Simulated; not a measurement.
# Ba2Cr2S4, PBE: a self-consistent calculation at fixed positions

Program: an electronic-structure code (development build), plane waves with its own PAW datasets. The cell is disordered. It was generated, and needn't be a real material.

## Input

Lengths are in Å, energies in eV and positions fractional. Keys for the starting density, mixing and convergence are left out.

```yaml
crystal:
  lattice:
    - [5.434529, -0.22585, -1.319143]
    - [-0.26869, 6.169879, -0.113085]
    - [-0.118976, 0.160978, 6.223517]
  atoms:
    - { symbol: Ba, position: [0.929904, 0.352521, 0.672454] }
    - { symbol: Ba, position: [0.801525, 0.677902, 0.140672] }
    - { symbol: Cr, position: [0.345095, 0.469529, 0.346455] }
    - { symbol: Cr, position: [0.496528, 0.206547, 0.940418] }
    - { symbol: S, position: [0.378357, 0.693483, 0.709987] }
    - { symbol: S, position: [0.148141, 0.073611, 0.361465] }
    - { symbol: S, position: [0.11822, 0.911172, 0.855489] }
    - { symbol: S, position: [0.671896, 0.890681, 0.543241] }
kpoints:
  mp_grid: { grid: [4, 3, 3], shift: [0.0, 0.0, 0.5] }
magnetization:
  spin_polarized: false
scf:
  occupations: { method: fermi_dirac }
  lower_state_search: "off"
hamiltonian:
  pseudopotentials: { kind: paw }
  xc: pbe
basis:
  ecutwfc: 420
```

## Result

- Free energy: -22257.9322 eV per cell, -2782.2415 eV per atom (its zero depends on the PAW datasets)
- Energy extrapolated to zero smearing: -22257.6029 eV per cell
- Valence electrons: 72
- k-points at the start of the run: 19
- Spin: not polarised

Electrons near each atom are the smooth valence density's integral over a sphere (radii in Å: Ba 1.40, Cr 1.40, S 1.32). The spheres may overlap, only waves up to 11 Å⁻¹ are summed, and the values aren't ionic charges.

| Atom | Electrons |
|---|---|
| Ba 1 | 7.41 |
| Ba 2 | 7.42 |
| Cr 3 | 12.84 |
| Cr 4 | 12.74 |
| S 5 | 5.22 |
| S 6 | 5.08 |
| S 7 | 5.19 |
| S 8 | 5.13 |

Long-wave Fourier components of the smooth valence density, as its integral over the cell times exp(-iG·r), in electrons:

| h k l | d, Å | Re | Im |
|---|---|---|---|
| 0 1 0 | 6.157 | -5.75 | -5.62 |
| 0 0 1 | 6.020 | -0.43 | 1.18 |
| 1 0 0 | 5.395 | -9.87 | -7.02 |
| 1 0 -1 | 4.651 | -1.27 | 3.60 |
| 0 1 -1 | 4.331 | 3.52 | -12.8 |
| 0 1 1 | 4.279 | 8.83 | 4.03 |
| 1 -1 0 | 4.226 | 8.30 | -2.35 |
| 1 1 0 | 3.908 | -0.63 | 10.2 |
| 1 -1 -1 | 3.820 | -6.84 | -5.87 |
| 1 1 -1 | 3.611 | -10.2 | 3.88 |
| 1 0 1 | 3.588 | -9.19 | 5.61 |
| 1 -1 1 | 3.184 | -0.95 | -33.2 |
| 0 2 0 | 3.079 | -1.18 | 0.46 |
| 1 1 1 | 3.023 | 2.33 | 6.69 |

This state isn't known to be the ground state.
